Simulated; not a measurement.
# Co2Mn4, a composed functional: a self-consistent calculation at fixed positions

Program: an electronic-structure code (development build), plane waves with its own PAW datasets. The cell is disordered. It was generated, and needn't be a real material.

## Input

Lengths are in Å, energies in eV and positions fractional. Keys for the starting density, mixing and convergence are left out.

```yaml
crystal:
  lattice:
    - [5.842088, -1.395847, 0.164468]
    - [1.164711, 5.67771, 0.173139]
    - [-0.055084, 1.122033, 4.600948]
  atoms:
    - { symbol: Co, position: [0.622095, 0.295693, 0.357614] }
    - { symbol: Co, position: [0.937005, 0.725551, 0.621316] }
    - { symbol: Mn, position: [0.393916, 0.030132, 0.958369] }
    - { symbol: Mn, position: [0.123787, 0.322503, 0.42651] }
    - { symbol: Mn, position: [0.462825, 0.57623, 0.755809] }
    - { symbol: Mn, position: [0.896143, 0.048326, 0.016013] }
kpoints:
  mp_grid: { grid: [3, 3, 4], shift: [0.5, 0.5, 0.0] }
magnetization:
  spin_polarized: false
scf:
  occupations: { method: cold, width: 0.1261 }
  lower_state_search: "off"
hamiltonian:
  pseudopotentials: { kind: paw }
  xc:
    exchange: { pbe: { weight: 1.0, kappa: 1.041, mu: 0.2555 } }
    correlation: pbesol
basis:
  ecutwfc: 420
```

## Result

- Free energy: -25948.4082 eV per cell, -4324.7347 eV per atom (its zero depends on the PAW datasets)
- Energy extrapolated to zero smearing: -25948.4045 eV per cell
- Valence electrons: 94
- k-points at the start of the run: 19
- Spin: not polarised

Electrons near each atom are the smooth valence density's integral over a sphere (radii in Å: Co 1.39, Mn 1.40). The spheres may overlap, only waves up to 11 Å⁻¹ are summed, and the values aren't ionic charges.

| Atom | Electrons |
|---|---|
| Co 1 | 15.90 |
| Co 2 | 15.85 |
| Mn 3 | 13.78 |
| Mn 4 | 13.75 |
| Mn 5 | 13.74 |
| Mn 6 | 13.77 |

Long-wave Fourier components of the smooth valence density, as its integral over the cell times exp(-iG·r), in electrons:

| h k l | d, Å | Re | Im |
|---|---|---|---|
| 1 0 0 | 6.003 | -0.23 | 4.14 |
| 0 1 0 | 5.600 | 1.37 | -11.9 |
| 0 0 1 | 4.572 | -6.06 | 7.64 |
| 1 -1 0 | 4.140 | 8.93 | -6.49 |
| 0 1 1 | 4.097 | 0.82 | -2.30 |
| 1 1 0 | 4.051 | 5.84 | 10.9 |
| 1 0 -1 | 3.696 | -15.9 | -0.89 |
| 1 0 1 | 3.581 | -4.87 | -4.14 |
| 1 -1 -1 | 3.458 | -2.18 | -2.82 |
| 1 1 1 | 3.314 | 8.34 | -12.3 |
| 0 1 -1 | 3.165 | 55.1 | 6.34 |
| 2 0 0 | 3.001 | 23.8 | 10.7 |
| 1 1 -1 | 2.812 | 7.47 | -7.30 |
| 0 2 0 | 2.800 | -4.79 | -6.73 |

This state isn't known to be the ground state.
